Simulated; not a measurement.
# LuAl8Fe3, r2SCAN: a self-consistent calculation at fixed positions

Program: an electronic-structure code (development build), plane waves with its own PAW datasets. The cell is a crystal's, with a point defect. It was generated, and needn't be a real material.

## Input

Lengths are in Å, energies in eV and positions fractional. Keys for the starting density, mixing and convergence are left out.

```yaml
crystal:
  lattice:
    - [0.056973, 0.148468, 5.048024]
    - [4.303051, -4.321476, 2.444875]
    - [4.44539, 4.520787, -2.34632]
  atoms:
    - { symbol: Lu, position: [0.040767, 0.006999, 0.989347] }
    - { symbol: Al, position: [0.479976, 0.813056, 0.776668] }
    - { symbol: Al, position: [0.285531, 0.213716, 0.777334] }
    - { symbol: Al, position: [0.519713, 0.180204, 0.206409] }
    - { symbol: Al, position: [0.70769, 0.801151, 0.216232] }
    - { symbol: Al, position: [0.028285, 0.344443, 0.364133] }
    - { symbol: Al, position: [0.341378, 0.666634, 0.338171] }
    - { symbol: Al, position: [0.003586, 0.682399, 0.701045] }
    - { symbol: Al, position: [0.627536, 0.367929, 0.686185] }
    - { symbol: Fe, position: [0.49188, 0.521961, 0.972188] }
    - { symbol: Fe, position: [0.021248, 0.998093, 0.52914] }
    - { symbol: Fe, position: [0.013383, 0.507588, 0.993363] }
kpoints:
  mp_grid: { grid: [4, 3, 3], shift: [0.5, 0.5, 0.5] }
magnetization:
  spin_polarized: false
scf:
  occupations: { method: fermi_dirac }
  lower_state_search: "off"
hamiltonian:
  pseudopotentials: { kind: paw }
  xc: r2scan
basis:
  ecutwfc: 500
```

## Result

- Free energy: -32523.7538 eV per cell, -2710.3128 eV per atom (its zero depends on the PAW datasets)
- Energy extrapolated to zero smearing: -32523.5913 eV per cell
- Valence electrons: 97
- k-points at the start of the run: 18
- Spin: not polarised

Electrons near each atom are the smooth valence density's integral over a sphere (radii in Å: Lu 1.40, Al 1.40, Fe 1.40). The spheres may overlap, only waves up to 11 Å⁻¹ are summed, and the values aren't ionic charges.

| Atom | Electrons |
|---|---|
| Lu 1 | 22.98 |
| Al 2 | 2.44 |
| Al 3 | 2.43 |
| Al 4 | 2.17 |
| Al 5 | 2.28 |
| Al 6 | 1.94 |
| Al 7 | 2.02 |
| Al 8 | 2.32 |
| Al 9 | 2.26 |
| Fe 10 | 16.00 |
| Fe 11 | 15.77 |
| Fe 12 | 15.84 |

Long-wave Fourier components of the smooth valence density, as its integral over the cell times exp(-iG·r), in electrons:

| h k l | d, Å | Re | Im |
|---|---|---|---|
| 0 0 1 | 6.403 | 35.1 | 8.12 |
| 0 1 0 | 6.128 | 6.35 | 2.36 |
| 1 0 0 | 4.506 | 31.0 | -9.50 |
| 0 1 -1 | 4.486 | -17.8 | 1.00 |
| 1 1 0 | 4.406 | 30.8 | -6.85 |
| 0 1 1 | 4.370 | -18.3 | 2.02 |
| 1 0 -1 | 4.328 | 3.58 | -6.81 |
| 1 1 -1 | 4.291 | 3.49 | -9.29 |
| 1 0 1 | 3.264 | 6.42 | -2.54 |
| 1 1 1 | 3.203 | 5.72 | 2.06 |
| 0 0 2 | 3.202 | 48.0 | 3.43 |
| 1 -1 0 | 3.158 | 28.3 | -2.83 |
| 1 -1 -1 | 3.075 | 4.12 | -4.63 |
| 1 1 -2 | 3.073 | 25.9 | -7.29 |

This state isn't known to be the ground state.
